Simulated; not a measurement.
# VRb2F6, PBE +U: a self-consistent calculation at fixed positions

Program: an electronic-structure code (development build), plane waves with its own PAW datasets. The cell is a known structure type with other elements put in, at an estimated volume. It was generated, and needn't be a real material.

## Input

Lengths are in Å, energies in eV and positions fractional. Keys for the starting density, mixing and convergence are left out.

```yaml
crystal:
  lattice:
    - [0.0, 4.28127176, 4.28127176]
    - [4.28127176, 0.0, 4.28127176]
    - [4.28127176, 4.28127176, 0.0]
  symmetry: { detect: false, time_reversal: true }
  atoms:
    - { symbol: V, position: [0.0, 0.0, 0.0], spin: 1.0 }
    - { symbol: Rb, position: [0.25, 0.25, 0.25] }
    - { symbol: Rb, position: [0.75, 0.75, 0.75] }
    - { symbol: F, position: [0.777455902, 0.222544098, 0.222544098] }
    - { symbol: F, position: [0.222544098, 0.777455902, 0.777455902] }
    - { symbol: F, position: [0.222544098, 0.777455902, 0.222544098] }
    - { symbol: F, position: [0.777455902, 0.222544098, 0.777455902] }
    - { symbol: F, position: [0.222544098, 0.222544098, 0.777455902] }
    - { symbol: F, position: [0.777455902, 0.777455902, 0.222544098] }
kpoints:
  mp_grid: { grid: [4, 4, 4], shift: [0.0, 0.0, 0.0] }
magnetization:
  spin_polarized: true
scf:
  occupations: { method: fermi_dirac }
hamiltonian:
  pseudopotentials: { kind: paw }
  xc: pbe
  hubbard:
    projectors: all-electron-ortho-atomic
    sites: [{ species: V, l: d, u_eff: 3.76 }]
basis:
  ecutwfc: 420
```

## Result

- Free energy: -14304.1109 eV per cell, -1589.3457 eV per atom (its zero depends on the PAW datasets)
- Energy extrapolated to zero smearing: -14304.1109 eV per cell
- Valence electrons: 73
- k-points at the start of the run: 36
- Spin: collinear
- Total spin moment of the cell: about 1.0 μB

Electrons near each atom are the smooth valence density's integral over a sphere (radii in Å: V 1.40, Rb 1.40, F 0.96). The spheres may overlap, only waves up to 11 Å⁻¹ are summed, and the values aren't ionic charges. The spin moments are the program's own, from other spheres that don't overlap.

| Atom | Electrons | Spin moment, μB |
|---|---|---|
| V 1 | 13.15 | 0.82 |
| Rb 2 | 7.45 | 0.00 |
| Rb 3 | 7.45 | 0.00 |
| F 4 | 6.69 | -0.01 |
| F 5 | 6.69 | -0.01 |
| F 6 | 6.69 | -0.01 |
| F 7 | 6.69 | -0.01 |
| F 8 | 6.70 | 0.01 |
| F 9 | 6.70 | 0.01 |

Eigenvalues of the Hubbard occupation matrices (spin up; spin down):

- V 1 3d: 0.18 0.18 0.30 0.31 0.99; 0.12 0.15 0.15 0.27 0.28

Long-wave Fourier components of the smooth valence density, as its integral over the cell times exp(-iG·r), in electrons:

| h k l | d, Å | Re | Im |
|---|---|---|---|
| 0 1 0 | 4.944 | 17.0 | 0.00 |
| 1 0 0 | 4.944 | 17.0 | 0.00 |
| 1 1 1 | 4.944 | 17.0 | 0.00 |
| 0 0 1 | 4.944 | 17.0 | 0.00 |
| 0 1 1 | 4.281 | 11.4 | 0.00 |
| 1 0 1 | 4.281 | 11.4 | 0.00 |
| 1 1 0 | 4.281 | 11.3 | 0.00 |
| 1 1 2 | 3.027 | 6.78 | 0.00 |
| 1 -1 0 | 3.027 | 6.94 | 0.00 |
| 0 1 -1 | 3.027 | 6.81 | 0.00 |
| 1 0 -1 | 3.027 | 6.81 | 0.00 |
| 1 2 1 | 3.027 | 6.81 | 0.00 |
| 2 1 1 | 3.027 | 6.81 | 0.00 |
| 0 2 1 | 2.582 | 5.72 | 0.00 |

This state isn't known to be the ground state.
